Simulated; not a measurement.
# CoO3Ca2, PBE: a self-consistent calculation at fixed positions

Program: an electronic-structure code (development build), plane waves with its own PAW datasets. The cell is strained, with displaced atoms. It was generated, and needn't be a real material.

## Input

Lengths are in Å, energies in eV and positions fractional. Keys for the starting density, mixing and convergence are left out.

```yaml
crystal:
  lattice:
    - [2.418708, 2.271831, 0.031207]
    - [2.475377, -2.331927, -0.015288]
    - [1.519134, -0.128582, -10.776923]
  atoms:
    - { symbol: Co, position: [0.681668, 0.741635, 0.505803] }
    - { symbol: O, position: [0.171387, 0.160974, 0.521133] }
    - { symbol: O, position: [0.875752, 0.862959, 0.313223] }
    - { symbol: Ca, position: [0.367872, 0.376249, 0.261218] }
    - { symbol: Ca, position: [0.192359, 0.203782, 0.720682] }
    - { symbol: O, position: [0.749054, 0.705962, 0.673803] }
kpoints:
  mp_grid: { grid: [5, 5, 2], shift: [0.5, 0.5, 0.0] }
magnetization:
  spin_polarized: false
scf:
  occupations: { method: fermi_dirac, width: 0.043 }
  lower_state_search: "off"
hamiltonian:
  pseudopotentials: { kind: paw }
  xc: pbe
basis:
  ecutwfc: 420
```

## Result

- Free energy: -10464.0584 eV per cell, -1744.0097 eV per atom (its zero depends on the PAW datasets)
- Energy extrapolated to zero smearing: -10464.0432 eV per cell
- Valence electrons: 55
- k-points at the start of the run: 26
- Spin: not polarised

Electrons near each atom are the smooth valence density's integral over a sphere (radii in Å: Co 1.39, O 0.95, Ca 1.40). The spheres may overlap, only waves up to 11 Å⁻¹ are summed, and the values aren't ionic charges.

| Atom | Electrons |
|---|---|
| Co 1 | 16.48 |
| O 2 | 5.49 |
| O 3 | 5.59 |
| Ca 4 | 8.48 |
| Ca 5 | 8.67 |
| O 6 | 5.67 |

Long-wave Fourier components of the smooth valence density, as its integral over the cell times exp(-iG·r), in electrons:

| h k l | d, Å | Re | Im |
|---|---|---|---|
| 0 0 1 | 10.780 | -29.8 | 1.04 |
| 0 0 2 | 5.390 | -1.99 | -4.90 |
| 0 0 3 | 3.593 | -3.31 | 5.41 |
| 0 1 0 | 3.374 | 1.13 | 7.25 |
| 0 1 1 | 3.326 | -1.61 | -8.96 |
| 1 0 0 | 3.302 | -1.71 | 5.77 |
| 1 0 1 | 3.229 | 1.91 | -6.74 |
| 0 1 -1 | 3.124 | -3.13 | -12.9 |
| 1 0 -1 | 3.091 | 1.67 | -12.4 |
| 0 1 2 | 3.012 | 2.38 | 14.1 |
| 1 0 2 | 2.919 | -3.55 | 12.3 |
| 0 1 -2 | 2.729 | 2.82 | 10.8 |
| 1 0 -2 | 2.723 | -3.35 | 10.2 |
| 0 0 4 | 2.695 | 22.8 | -1.93 |

This state isn't known to be the ground state.
